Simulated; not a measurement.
# HgY, revPBE with spin-orbit coupling: a self-consistent calculation at fixed positions

Program: an electronic-structure code (development build), plane waves with its own PAW datasets. The cell is a known structure type with other elements put in, at an estimated volume. It was generated, and needn't be a real material.

## Input

Lengths are in Å, energies in eV and positions fractional. Keys for the starting density, mixing and convergence are left out.

```yaml
crystal:
  lattice:
    - [3.871528, 0.0, 0.0]
    - [0.0, 3.871528, 0.0]
    - [0.0, 0.0, 3.871528]
  atoms:
    - { symbol: Hg, position: [0.5, 0.5, 0.5] }
    - { symbol: "Y", position: [0.0, 0.0, 0.0] }
kpoints:
  mp_grid: { grid: [5, 5, 5], shift: [0.0, 0.0, 0.0] }
magnetization:
  noncollinear: true
  spin_orbit: true
scf:
  occupations: { method: methfessel_paxton, width: 0.1331 }
hamiltonian:
  pseudopotentials: { kind: paw_fr }
  xc: revpbe
basis:
  ecutwfc: 420
```

## Result

- Free energy: -17719.6077 eV per cell, -8859.8039 eV per atom (its zero depends on the PAW datasets)
- Energy extrapolated to zero smearing: -17719.6064 eV per cell
- Valence electrons: 31
- k-points at the start of the run: 10
- Spin: spinor wavefunctions, with every site's spin moment under 0.01 μB

Electrons near each atom are the smooth valence density's integral over a sphere (radii in Å: Hg 1.40, Y 1.40). The spheres may overlap, only waves up to 11 Å⁻¹ are summed, and the values aren't ionic charges.

| Atom | Electrons |
|---|---|
| Hg 1 | 18.60 |
| Y 2 | 8.69 |

Long-wave Fourier components of the smooth valence density, as its integral over the cell times exp(-iG·r), in electrons:

| h k l | d, Å | Re | Im |
|---|---|---|---|
| 0 0 1 | 3.872 | -8.30 | 0.00 |
| 0 1 0 | 3.872 | -8.30 | 0.00 |
| 1 0 0 | 3.872 | -8.30 | 0.00 |
| 0 1 1 | 2.738 | 16.1 | 0.00 |
| 0 1 -1 | 2.738 | 16.1 | 0.00 |
| 1 0 1 | 2.738 | 16.1 | 0.00 |
| 1 0 -1 | 2.738 | 16.1 | 0.00 |
| 1 1 0 | 2.738 | 16.1 | 0.00 |
| 1 -1 0 | 2.738 | 16.1 | 0.00 |
| 1 1 1 | 2.235 | -5.46 | 0.00 |
| 1 1 -1 | 2.235 | -5.46 | 0.00 |
| 1 -1 1 | 2.235 | -5.46 | 0.00 |
| 1 -1 -1 | 2.235 | -5.46 | 0.00 |
| 0 0 2 | 1.936 | 10.0 | 0.00 |

This state isn't known to be the ground state.
